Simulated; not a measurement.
# WCu2S4, PBEsol with spin-orbit coupling: a self-consistent calculation at fixed positions

Program: an electronic-structure code (development build), plane waves with its own PAW datasets. The cell matches entry 7117863 of the Crystallography Open Database, at 0.997 times its volume per atom.

## Input

Lengths are in Å, energies in eV and positions fractional. Keys for the starting density, mixing and convergence are left out.

```yaml
crystal:
  lattice:
    - [0.0, 5.439358, 0.0]
    - [5.439358, 0.0, 0.0]
    - [2.719679, 2.719679, -5.029799]
  atoms:
    - { symbol: W, position: [0.0, 0.0, 0.0] }
    - { symbol: Cu, position: [0.0, 0.5, 0.0] }
    - { symbol: Cu, position: [0.5, 0.0, 0.0] }
    - { symbol: S, position: [0.357, 0.357, 0.7622] }
    - { symbol: S, position: [0.643, 0.1192, 0.2378] }
    - { symbol: S, position: [0.8808, 0.8808, 0.7622] }
    - { symbol: S, position: [0.1192, 0.643, 0.2378] }
kpoints:
  mp_grid: { grid: [4, 4, 4], shift: [0.0, 0.0, 0.5] }
magnetization:
  noncollinear: true
  spin_orbit: true
scf:
  occupations: { method: fermi_dirac, width: 0.0329 }
hamiltonian:
  pseudopotentials: { kind: paw_fr }
  xc: pbesol
basis:
  ecutwfc: 420
```

## Result

- Free energy: -27001.4746 eV per cell, -3857.3535 eV per atom (its zero depends on the PAW datasets)
- Energy extrapolated to zero smearing: -27001.4746 eV per cell
- Valence electrons: 76
- k-points at the start of the run: 11
- Spin: spinor wavefunctions, with every site's spin moment under 0.01 μB

Electrons near each atom are the smooth valence density's integral over a sphere (radii in Å: W 1.40, Cu 1.40, S 1.32). The spheres may overlap, only waves up to 11 Å⁻¹ are summed, and the values aren't ionic charges.

| Atom | Electrons |
|---|---|
| W 1 | 13.16 |
| Cu 2 | 18.98 |
| Cu 3 | 18.98 |
| S 4 | 5.54 |
| S 5 | 5.54 |
| S 6 | 5.54 |
| S 7 | 5.54 |

Long-wave Fourier components of the smooth valence density, as its integral over the cell times exp(-iG·r), in electrons:

| h k l | d, Å | Re | Im |
|---|---|---|---|
| 0 0 1 | 5.030 | 46.2 | 0.00 |
| 0 1 0 | 4.785 | 11.5 | 0.00 |
| 0 1 1 | 4.785 | 11.5 | 0.00 |
| 1 0 0 | 4.785 | 11.5 | 0.00 |
| 1 0 1 | 4.785 | 11.5 | 0.00 |
| 1 1 1 | 3.846 | -22.6 | 0.00 |
| 1 -1 0 | 3.846 | -22.6 | 0.00 |
| 1 1 0 | 3.055 | -21.9 | 10.6 |
| 1 1 2 | 3.055 | -21.9 | -10.6 |
| 1 -1 1 | 3.055 | -21.9 | 10.6 |
| 1 -1 -1 | 3.055 | -21.9 | -10.6 |
| 0 1 2 | 2.854 | 6.38 | 0.00 |
| 0 1 -1 | 2.854 | 6.38 | 0.00 |
| 1 0 2 | 2.854 | 6.38 | 0.00 |

This state isn't known to be the ground state.
